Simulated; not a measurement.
# Ru4Yb2, PBE: a self-consistent calculation at fixed positions

Program: an electronic-structure code (development build), plane waves with its own PAW datasets. The cell is a known structure type with other elements put in, then strained and with its atoms displaced. It was generated, and needn't be a real material.

## Input

Lengths are in Å, energies in eV and positions fractional. Keys for the starting density, mixing and convergence are left out.

```yaml
crystal:
  lattice:
    - [-0.032878, 3.636953, 3.662962]
    - [3.634256, -0.009769, 3.639854]
    - [3.633205, 3.612793, -0.008717]
  atoms:
    - { symbol: Ru, position: [0.618415, 0.628483, 0.597939] }
    - { symbol: Ru, position: [0.130815, 0.629344, 0.624411] }
    - { symbol: Ru, position: [0.629692, 0.586764, 0.162323] }
    - { symbol: Ru, position: [0.616658, 0.133921, 0.624442] }
    - { symbol: Yb, position: [0.035328, 0.962494, 0.036469] }
    - { symbol: Yb, position: [0.279245, 0.228358, 0.242568] }
kpoints:
  mp_grid: { grid: [4, 4, 4], shift: [0.5, 0.5, 0.5] }
magnetization:
  spin_polarized: true
  magnetic_field: 8.21
scf:
  occupations: { method: fermi_dirac }
hamiltonian:
  pseudopotentials: { kind: paw }
  xc: pbe
basis:
  ecutwfc: 420
```

## Result

- Free energy: -51104.0177 eV per cell, -8517.3363 eV per atom (its zero depends on the PAW datasets)
- Energy extrapolated to zero smearing: -51103.8124 eV per cell
- Valence electrons: 112
- k-points at the start of the run: 32
- Spin: collinear
- Total spin moment of the cell: about 0.0 μB

Electrons near each atom are the smooth valence density's integral over a sphere (radii in Å: Ru 1.40, Yb 1.40). The spheres may overlap, only waves up to 11 Å⁻¹ are summed, and the values aren't ionic charges. The spin moments are the program's own, from other spheres that don't overlap.

| Atom | Electrons | Spin moment, μB |
|---|---|---|
| Ru 1 | 15.60 | 0.00 |
| Ru 2 | 15.51 | 0.00 |
| Ru 3 | 15.64 | 0.00 |
| Ru 4 | 15.55 | 0.00 |
| Yb 5 | 22.31 | 0.01 |
| Yb 6 | 22.32 | 0.01 |

Long-wave Fourier components of the smooth valence density, as its integral over the cell times exp(-iG·r), in electrons:

| h k l | d, Å | Re | Im |
|---|---|---|---|
| 1 0 0 | 4.240 | -2.84 | -6.94 |
| 0 1 0 | 4.204 | 2.30 | 0.27 |
| 0 0 1 | 4.202 | -1.20 | -9.88 |
| 1 1 1 | 4.189 | -0.82 | 0.17 |
| 1 1 0 | 3.656 | 3.38 | 1.36 |
| 0 1 1 | 3.650 | 2.24 | -3.11 |
| 1 0 1 | 3.630 | 4.65 | -5.57 |
| 1 0 -1 | 2.594 | 29.4 | -5.36 |
| 1 -1 0 | 2.586 | 27.0 | -13.7 |
| 2 1 1 | 2.581 | 28.1 | -10.2 |
| 1 2 1 | 2.572 | 29.3 | 2.40 |
| 0 1 -1 | 2.571 | 28.6 | 2.83 |
| 1 1 2 | 2.562 | 28.7 | -6.88 |
| 2 1 0 | 2.212 | 24.8 | 20.0 |

This state isn't known to be the ground state.
